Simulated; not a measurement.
# GdTa2Si2, r2SCAN: a self-consistent calculation at fixed positions

Program: an electronic-structure code (development build), plane waves with its own PAW datasets. The cell is a known structure type with other elements put in, at an estimated volume. It was generated, and needn't be a real material.

## Input

Lengths are in Å, energies in eV and positions fractional. Keys for the starting density, mixing and convergence are left out.

```yaml
crystal:
  lattice:
    - [2.136036, 3.699722, 0.0]
    - [-2.136036, 3.699722, 0.0]
    - [0.0, 0.0, 6.774809]
  atoms:
    - { symbol: Gd, position: [0.0, 0.0, 0.0] }
    - { symbol: Ta, position: [0.3333, 0.3334, 0.6432] }
    - { symbol: Ta, position: [0.6667, 0.6666, 0.3568] }
    - { symbol: Si, position: [0.3333, 0.3334, 0.2617] }
    - { symbol: Si, position: [0.6667, 0.6666, 0.7383] }
kpoints:
  mp_grid: { grid: [5, 5, 3], shift: [0.0, 0.0, 0.0] }
magnetization:
  spin_polarized: false
scf:
  occupations: { method: gaussian, width: 0.1835 }
  lower_state_search: standard
hamiltonian:
  pseudopotentials: { kind: paw }
  xc: r2scan
basis:
  ecutwfc: 500
```

## Result

- Free energy: -30505.8387 eV per cell, -6101.1677 eV per atom (its zero depends on the PAW datasets)
- Energy extrapolated to zero smearing: -30505.7898 eV per cell
- Valence electrons: 52
- k-points at the start of the run: 38 (the crystal's symmetry wasn't imposed)
- Spin: not polarised

Electrons near each atom are the smooth valence density's integral over a sphere (radii in Å: Gd 1.40, Ta 1.40, Si 1.40). The spheres may overlap, only waves up to 11 Å⁻¹ are summed, and the values aren't ionic charges.

| Atom | Electrons |
|---|---|
| Gd 1 | 15.84 |
| Ta 2 | 11.18 |
| Ta 3 | 11.18 |
| Si 4 | 3.77 |
| Si 5 | 3.77 |

Long-wave Fourier components of the smooth valence density, as its integral over the cell times exp(-iG·r), in electrons:

| h k l | d, Å | Re | Im |
|---|---|---|---|
| 0 0 1 | 6.775 | 1.43 | 0.00 |
| 0 1 0 | 3.700 | 2.34 | 0.00 |
| 1 0 0 | 3.700 | 2.35 | 0.00 |
| 1 1 0 | 3.700 | 2.35 | 0.00 |
| 0 0 2 | 3.387 | 5.22 | 0.00 |
| 0 1 1 | 3.247 | 23.0 | 0.00 |
| 0 1 -1 | 3.247 | 8.54 | 0.00 |
| 1 0 1 | 3.247 | 23.0 | 0.00 |
| 1 0 -1 | 3.247 | 8.53 | 0.00 |
| 1 1 1 | 3.247 | 8.53 | 0.00 |
| 1 1 -1 | 3.247 | 23.0 | 0.00 |
| 0 1 2 | 2.498 | 2.15 | 0.00 |
| 0 1 -2 | 2.498 | 18.9 | 0.00 |
| 1 0 2 | 2.498 | 2.14 | 0.00 |

This state isn't known to be the ground state.
